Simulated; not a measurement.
# F6P2Co, r2SCAN: a self-consistent calculation at fixed positions

Program: an electronic-structure code (development build), plane waves with its own PAW datasets. The cell is a known structure type with other elements put in, at an estimated volume. It was generated, and needn't be a real material.

## Input

Lengths are in Å, energies in eV and positions fractional. Keys for the starting density, mixing and convergence are left out.

```yaml
crystal:
  lattice:
    - [0.0, 3.737669, 3.737669]
    - [3.737669, 0.0, 3.737669]
    - [3.737669, 3.737669, 0.0]
  atoms:
    - { symbol: F, position: [0.805, 0.195, 0.195] }
    - { symbol: F, position: [0.195, 0.805, 0.195] }
    - { symbol: F, position: [0.195, 0.805, 0.805] }
    - { symbol: F, position: [0.805, 0.195, 0.805] }
    - { symbol: F, position: [0.195, 0.195, 0.805] }
    - { symbol: F, position: [0.805, 0.805, 0.195] }
    - { symbol: P, position: [0.25, 0.25, 0.25] }
    - { symbol: P, position: [0.75, 0.75, 0.75] }
    - { symbol: Co, position: [0.0, 0.0, 0.0] }
kpoints:
  mp_grid: { grid: [4, 4, 4], shift: [0.0, 0.0, 0.0] }
magnetization:
  spin_polarized: false
scf:
  occupations: { method: fermi_dirac }
  lower_state_search: "off"
hamiltonian:
  pseudopotentials: { kind: paw }
  xc: r2scan
basis:
  ecutwfc: 500
```

## Result

- Free energy: -11483.3787 eV per cell, -1275.9310 eV per atom (its zero depends on the PAW datasets)
- Energy extrapolated to zero smearing: -11483.3041 eV per cell
- Valence electrons: 69
- k-points at the start of the run: 8
- Spin: not polarised

Electrons near each atom are the smooth valence density's integral over a sphere (radii in Å: F 0.96, P 1.39, Co 1.39). The spheres may overlap, only waves up to 11 Å⁻¹ are summed, and the values aren't ionic charges.

| Atom | Electrons |
|---|---|
| F 1 | 7.14 |
| F 2 | 7.14 |
| F 3 | 7.14 |
| F 4 | 7.14 |
| F 5 | 7.14 |
| F 6 | 7.14 |
| P 7 | 3.64 |
| P 8 | 3.64 |
| Co 9 | 29.46 |

Long-wave Fourier components of the smooth valence density, as its integral over the cell times exp(-iG·r), in electrons:

| h k l | d, Å | Re | Im |
|---|---|---|---|
| 0 0 1 | 4.316 | 26.8 | 0.00 |
| 0 1 0 | 4.316 | 26.8 | 0.00 |
| 1 0 0 | 4.316 | 26.8 | 0.00 |
| 1 1 1 | 4.316 | 26.8 | 0.00 |
| 0 1 1 | 3.738 | 23.5 | 0.00 |
| 1 0 1 | 3.738 | 23.5 | 0.00 |
| 1 1 0 | 3.738 | 23.5 | 0.00 |
| 0 1 -1 | 2.643 | 8.30 | 0.00 |
| 1 0 -1 | 2.643 | 8.30 | 0.00 |
| 1 1 2 | 2.643 | 8.30 | 0.00 |
| 1 2 1 | 2.643 | 8.30 | 0.00 |
| 1 -1 0 | 2.643 | 8.30 | 0.00 |
| 2 1 1 | 2.643 | 8.30 | 0.00 |
| 0 1 2 | 2.254 | 8.82 | 0.00 |

This state isn't known to be the ground state.
